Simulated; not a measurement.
# H4PtNa2NBiCa3, r2SCAN: a self-consistent calculation at fixed positions

Program: an electronic-structure code (development build), plane waves with its own PAW datasets. The cell is a stack of two films. It was generated, and needn't be a real material.

## Input

Lengths are in Å, energies in eV and positions fractional. Keys for the starting density, mixing and convergence are left out.

```yaml
crystal:
  lattice:
    - [4.867775, -0.00986, -0.024929]
    - [-0.216176, -4.844921, -0.034684]
    - [-0.044774, 0.064513, 8.889417]
  atoms:
    - { symbol: H, position: [0.60064, 0.800945, 0.091173] }
    - { symbol: H, position: [0.883388, 0.513323, 0.334184] }
    - { symbol: H, position: [0.101244, 0.30515, 0.15209] }
    - { symbol: H, position: [0.314284, 0.091487, 0.331794] }
    - { symbol: Pt, position: [0.103486, 0.31943, 0.336131] }
    - { symbol: Na, position: [0.616758, 0.304771, 0.126802] }
    - { symbol: Na, position: [0.106489, 0.808204, 0.121987] }
    - { symbol: "N", position: [0.632004, 0.640116, 0.59308] }
    - { symbol: Bi, position: [0.150358, 0.138119, 0.85195] }
    - { symbol: Ca, position: [0.141657, 0.638833, 0.58976] }
    - { symbol: Ca, position: [0.633024, 0.632724, 0.853445] }
    - { symbol: Ca, position: [0.642885, 0.128407, 0.594689] }
kpoints:
  mp_grid: { grid: [4, 4, 2], shift: [0.5, 0.0, 0.0] }
magnetization:
  spin_polarized: false
scf:
  occupations: { method: fermi_dirac }
  lower_state_search: "off"
hamiltonian:
  pseudopotentials: { kind: paw }
  xc: r2scan
basis:
  ecutwfc: 500
```

## Result

- Free energy: -33843.3295 eV per cell, -2820.2775 eV per atom (its zero depends on the PAW datasets)
- Energy extrapolated to zero smearing: -33843.2874 eV per cell
- Valence electrons: 90
- k-points at the start of the run: 16
- Spin: not polarised

Electrons near each atom are the smooth valence density's integral over a sphere (radii in Å: H 0.66, Pt 1.40, Na 1.40, N 1.02, Bi 1.40, Ca 1.40). The spheres may overlap, only waves up to 11 Å⁻¹ are summed, and the values aren't ionic charges.

| Atom | Electrons |
|---|---|
| H 1 | 0.64 |
| H 2 | 0.86 |
| H 3 | 0.68 |
| H 4 | 0.79 |
| Pt 5 | 17.55 |
| Na 6 | 8.28 |
| Na 7 | 8.32 |
| N 8 | 4.72 |
| Bi 9 | 13.03 |
| Ca 10 | 8.58 |
| Ca 11 | 8.55 |
| Ca 12 | 8.50 |

Long-wave Fourier components of the smooth valence density, as its integral over the cell times exp(-iG·r), in electrons:

| h k l | d, Å | Re | Im |
|---|---|---|---|
| 0 0 1 | 8.888 | -1.80 | 1.46 |
| 1 0 0 | 4.863 | 10.8 | -8.98 |
| 0 1 0 | 4.845 | -6.40 | -12.9 |
| 0 0 2 | 4.444 | -5.03 | -2.58 |
| 1 0 -1 | 4.286 | 3.82 | 10.6 |
| 0 1 -1 | 4.280 | 17.9 | -3.50 |
| 1 0 1 | 4.247 | -8.80 | -10.4 |
| 0 1 1 | 4.228 | -4.07 | 7.84 |
| 1 -1 0 | 3.508 | 4.93 | -0.77 |
| 1 1 0 | 3.361 | -2.41 | -7.10 |
| 0 1 -2 | 3.299 | -13.6 | 9.69 |
| 1 0 -2 | 3.298 | -18.1 | -6.60 |
| 1 -1 1 | 3.266 | 12.2 | -5.90 |
| 1 0 2 | 3.263 | 6.15 | 16.9 |

This state isn't known to be the ground state.
